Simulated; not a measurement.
# Cl2B2N2H10, PBEsol: a self-consistent calculation at fixed positions

Program: an electronic-structure code (development build), plane waves with its own PAW datasets. The cell is a known structure type with other elements put in, at an estimated volume, with no exact symmetry. It was generated, and needn't be a real material.

## Input

Lengths are in Å, energies in eV and positions fractional. Keys for the starting density, mixing and convergence are left out.

```yaml
crystal:
  lattice:
    - [3.45623393, 3.03472756, -0.07245861]
    - [3.46411859, -3.04365076, -0.01849968]
    - [0.11251395, 0.07553481, -8.36007052]
  atoms:
    - { symbol: Cl, position: [0.659189, 0.346796, 0.157316] }
    - { symbol: Cl, position: [0.342353, 0.656926, 0.651648] }
    - { symbol: B, position: [0.853223, 0.141055, 0.97417] }
    - { symbol: B, position: [0.147549, 0.857348, 0.47966] }
    - { symbol: "N", position: [0.105091, 0.897347, 0.044926] }
    - { symbol: "N", position: [0.893213, 0.105234, 0.546488] }
    - { symbol: H, position: [0.973391, 0.317898, 0.908065] }
    - { symbol: H, position: [0.027065, 0.683679, 0.405302] }
    - { symbol: H, position: [0.683699, 0.027958, 0.910993] }
    - { symbol: H, position: [0.312672, 0.971873, 0.407656] }
    - { symbol: H, position: [0.213045, 0.785218, 0.951286] }
    - { symbol: H, position: [0.789138, 0.212287, 0.451984] }
    - { symbol: H, position: [0.013752, 0.7433, 0.114655] }
    - { symbol: H, position: [0.990417, 0.254023, 0.616747] }
    - { symbol: H, position: [0.262022, 0.989694, 0.11803] }
    - { symbol: H, position: [0.739937, 0.010632, 0.615084] }
kpoints:
  mp_grid: { grid: [4, 4, 2], shift: [0.0, 0.0, 0.5] }
magnetization:
  spin_polarized: false
scf:
  occupations: { method: fermi_dirac }
  lower_state_search: "off"
hamiltonian:
  pseudopotentials: { kind: paw }
  xc: pbesol
basis:
  ecutwfc: 420
```

## Result

- Free energy: -3347.8008 eV per cell, -209.2375 eV per atom (its zero depends on the PAW datasets)
- Energy extrapolated to zero smearing: -3347.8008 eV per cell
- Valence electrons: 40
- k-points at the start of the run: 16
- Spin: not polarised

Electrons near each atom are the smooth valence density's integral over a sphere (radii in Å: Cl 1.28, B 1.15, N 1.02, H 0.66). The spheres may overlap, only waves up to 11 Å⁻¹ are summed, and the values aren't ionic charges.

| Atom | Electrons |
|---|---|
| Cl 1 | 6.26 |
| Cl 2 | 6.29 |
| B 3 | 3.59 |
| B 4 | 3.63 |
| N 5 | 5.48 |
| N 6 | 5.52 |
| H 7 | 0.82 |
| H 8 | 0.78 |
| H 9 | 0.84 |
| H 10 | 0.84 |
| H 11 | 0.93 |
| H 12 | 0.92 |
| H 13 | 0.91 |
| H 14 | 0.87 |
| H 15 | 0.81 |
| H 16 | 0.91 |

Long-wave Fourier components of the smooth valence density, as its integral over the cell times exp(-iG·r), in electrons:

| h k l | d, Å | Re | Im |
|---|---|---|---|
| 0 0 1 | 8.357 | -0.18 | -0.04 |
| 0 1 0 | 4.573 | 6.19 | 0.04 |
| 1 0 0 | 4.559 | 6.20 | 0.03 |
| 0 0 2 | 4.178 | 9.87 | -11.3 |
| 1 0 1 | 4.056 | 3.29 | 2.12 |
| 0 1 1 | 4.018 | -3.04 | -1.75 |
| 0 1 -1 | 4.005 | 3.11 | -2.10 |
| 1 0 -1 | 3.951 | -2.97 | 1.86 |
| 1 1 0 | 3.459 | 19.6 | -0.15 |
| 1 1 1 | 3.227 | -0.29 | -0.04 |
| 1 1 -1 | 3.167 | 0.02 | -0.05 |
| 1 0 2 | 3.129 | 8.34 | 1.10 |
| 0 1 2 | 3.091 | 8.60 | 1.49 |
| 0 1 -2 | 3.078 | 8.35 | -1.08 |

This state isn't known to be the ground state.
